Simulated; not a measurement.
# Mn2Sb2S4Mo2, PBEsol: a self-consistent calculation at fixed positions

Program: an electronic-structure code (development build), plane waves with its own PAW datasets. The cell is a slab in vacuum. It was generated, and needn't be a real material.

## Input

Lengths are in Å, energies in eV and positions fractional. Keys for the starting density, mixing and convergence are left out.

```yaml
crystal:
  lattice:
    - [8.545216, 0.0, 0.0]
    - [0.083136, 9.309299, 0.0]
    - [0.0, 0.0, 12.381858]
  atoms:
    - { symbol: Mn, position: [0.845787, 0.501287, 0.112955], spin: 4.5 }
    - { symbol: Sb, position: [0.475766, 0.818435, 0.084352], spin: 0.0 }
    - { symbol: Sb, position: [0.223245, 0.190083, 0.131269], spin: 0.0 }
    - { symbol: S, position: [0.758333, 0.763261, 0.062041], spin: 0.0 }
    - { symbol: S, position: [0.927779, 0.249067, 0.157413], spin: 0.0 }
    - { symbol: Mo, position: [0.539198, 0.428198, 0.130337], spin: 2.0 }
    - { symbol: Mo, position: [0.142669, 0.585294, 0.093818], spin: 2.0 }
    - { symbol: S, position: [0.519855, 0.058353, 0.123877], spin: 0.0 }
    - { symbol: S, position: [0.142065, 0.957419, 0.093656], spin: 0.0 }
    - { symbol: Mn, position: [0.846977, 0.00615, 0.106959], spin: 4.5 }
kpoints:
  mp_grid: { grid: [2, 2, 1], shift: [0.0, 0.0, 0.0] }
magnetization:
  spin_polarized: true
scf:
  occupations: { method: fermi_dirac, width: 0.0201 }
hamiltonian:
  pseudopotentials: { kind: paw }
  xc: pbesol
basis:
  ecutwfc: 420
```

## Result

- Free energy: -33874.8562 eV per cell, -3387.4856 eV per atom (its zero depends on the PAW datasets)
- Energy extrapolated to zero smearing: -33874.8502 eV per cell
- Valence electrons: 112
- k-points at the start of the run: 4
- Spin: collinear
- Total spin moment of the cell: about -0.8 μB

Electrons near each atom are the smooth valence density's integral over a sphere (radii in Å: Mn 1.40, Sb 1.40, S 1.32, Mo 1.40). The spheres may overlap, only waves up to 11 Å⁻¹ are summed, and the values aren't ionic charges. The spin moments are the program's own, from other spheres that don't overlap.

| Atom | Electrons | Spin moment, μB |
|---|---|---|
| Mn 1 | 13.98 | 3.66 |
| Sb 2 | 13.07 | 0.03 |
| Sb 3 | 13.03 | 0.03 |
| S 4 | 5.26 | -0.04 |
| S 5 | 5.24 | -0.04 |
| Mo 6 | 12.16 | -3.30 |
| Mo 7 | 12.17 | -3.22 |
| S 8 | 5.28 | -0.01 |
| S 9 | 5.29 | 0.01 |
| Mn 10 | 13.85 | 4.13 |

Long-wave Fourier components of the smooth valence density, as its integral over the cell times exp(-iG·r), in electrons:

| h k l | d, Å | Re | Im |
|---|---|---|---|
| 0 0 1 | 12.382 | 82.2 | -67.8 |
| 0 1 0 | 9.309 | -0.89 | -0.32 |
| 1 0 0 | 8.545 | 3.56 | 4.91 |
| 0 1 1 | 7.441 | -6.65 | 6.77 |
| 0 1 -1 | 7.441 | 6.77 | 3.45 |
| 1 0 1 | 7.033 | 5.07 | 1.25 |
| 1 0 -1 | 7.033 | -0.36 | 6.75 |
| 1 1 0 | 6.323 | -7.33 | -9.76 |
| 1 -1 0 | 6.267 | 3.16 | 3.61 |
| 0 0 2 | 6.191 | 17.6 | -90.8 |
| 1 1 1 | 5.631 | -13.1 | -3.19 |
| 1 1 -1 | 5.631 | 0.30 | -9.25 |
| 1 -1 1 | 5.592 | 1.47 | 0.55 |
| 1 -1 -1 | 5.592 | 0.56 | 7.24 |

This state isn't known to be the ground state.
